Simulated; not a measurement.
# Se4Pd2O10, PBE: a self-consistent calculation at fixed positions

Program: an electronic-structure code (development build), plane waves with its own PAW datasets. The cell is strained, with displaced atoms. It was generated, and needn't be a real material.

## Input

Lengths are in Å, energies in eV and positions fractional. Keys for the starting density, mixing and convergence are left out.

```yaml
crystal:
  lattice:
    - [-0.01404, 5.539748, 0.013986]
    - [6.111551, -2.785302, 0.054872]
    - [2.145462, -0.022863, -6.880542]
  atoms:
    - { symbol: Se, position: [0.437674, 0.704995, 0.329744] }
    - { symbol: Se, position: [0.741907, 0.309333, 0.171087] }
    - { symbol: Se, position: [0.538226, 0.265407, 0.700114] }
    - { symbol: Se, position: [0.228905, 0.665874, 0.827463] }
    - { symbol: Pd, position: [0.98745, 0.994654, 0.490213], spin: 1.0 }
    - { symbol: Pd, position: [0.990771, 0.984177, 0.012494], spin: 1.0 }
    - { symbol: O, position: [0.636524, 0.763835, 0.498893] }
    - { symbol: O, position: [0.932204, 0.267791, 0.002444] }
    - { symbol: O, position: [0.375533, 0.245005, 0.501292] }
    - { symbol: O, position: [0.111484, 0.734134, 0.990219] }
    - { symbol: O, position: [0.427125, 0.979123, 0.253518] }
    - { symbol: O, position: [0.519089, 0.003588, 0.778852] }
    - { symbol: O, position: [0.65336, 0.738699, 0.09574] }
    - { symbol: O, position: [0.893759, 0.250582, 0.36959] }
    - { symbol: O, position: [0.368118, 0.264183, 0.874516] }
    - { symbol: O, position: [0.121114, 0.758332, 0.648504] }
kpoints:
  mp_grid: { grid: [4, 3, 3], shift: [0.5, 0.5, 0.5] }
magnetization:
  spin_polarized: true
scf:
  occupations: { method: cold, width: 0.0392 }
hamiltonian:
  pseudopotentials: { kind: paw }
  xc: pbe
basis:
  ecutwfc: 420
```

## Result

- Free energy: -41477.7001 eV per cell, -2592.3563 eV per atom (its zero depends on the PAW datasets)
- Energy extrapolated to zero smearing: -41477.7001 eV per cell
- Valence electrons: 160
- k-points at the start of the run: 18
- Spin: collinear, with every site's spin moment under 0.01 μB

Electrons near each atom are the smooth valence density's integral over a sphere (radii in Å: Se 1.40, Pd 1.40, O 0.95). The spheres may overlap, only waves up to 11 Å⁻¹ are summed, and the values aren't ionic charges.

| Atom | Electrons |
|---|---|
| Se 1 | 16.01 |
| Se 2 | 15.82 |
| Se 3 | 17.52 |
| Se 4 | 17.29 |
| Pd 5 | 17.48 |
| Pd 6 | 17.46 |
| O 7 | 5.84 |
| O 8 | 5.69 |
| O 9 | 5.74 |
| O 10 | 5.88 |
| O 11 | 5.63 |
| O 12 | 5.83 |
| O 13 | 5.60 |
| O 14 | 5.74 |
| O 15 | 5.90 |
| O 16 | 6.01 |

Long-wave Fourier components of the smooth valence density, as its integral over the cell times exp(-iG·r), in electrons:

| h k l | d, Å | Re | Im |
|---|---|---|---|
| 0 0 1 | 6.902 | 4.53 | 0.33 |
| 0 1 0 | 5.846 | 24.1 | 1.20 |
| 0 1 1 | 5.272 | -3.02 | -2.10 |
| 1 -1 0 | 5.013 | -5.41 | -1.08 |
| 1 0 0 | 5.000 | -1.44 | -2.39 |
| 1 -1 -1 | 4.328 | -35.3 | 0.12 |
| 1 0 1 | 4.298 | 37.6 | -1.84 |
| 0 1 -1 | 3.937 | -6.51 | 1.15 |
| 1 0 -1 | 3.839 | -7.55 | 3.03 |
| 1 -1 1 | 3.829 | 8.38 | -5.73 |
| 0 0 2 | 3.451 | 6.73 | 5.25 |
| 0 1 2 | 3.436 | 8.08 | 3.14 |
| 1 -2 -1 | 3.204 | 18.0 | -1.14 |
| 1 -2 0 | 3.193 | 51.1 | -4.83 |

This state isn't known to be the ground state.
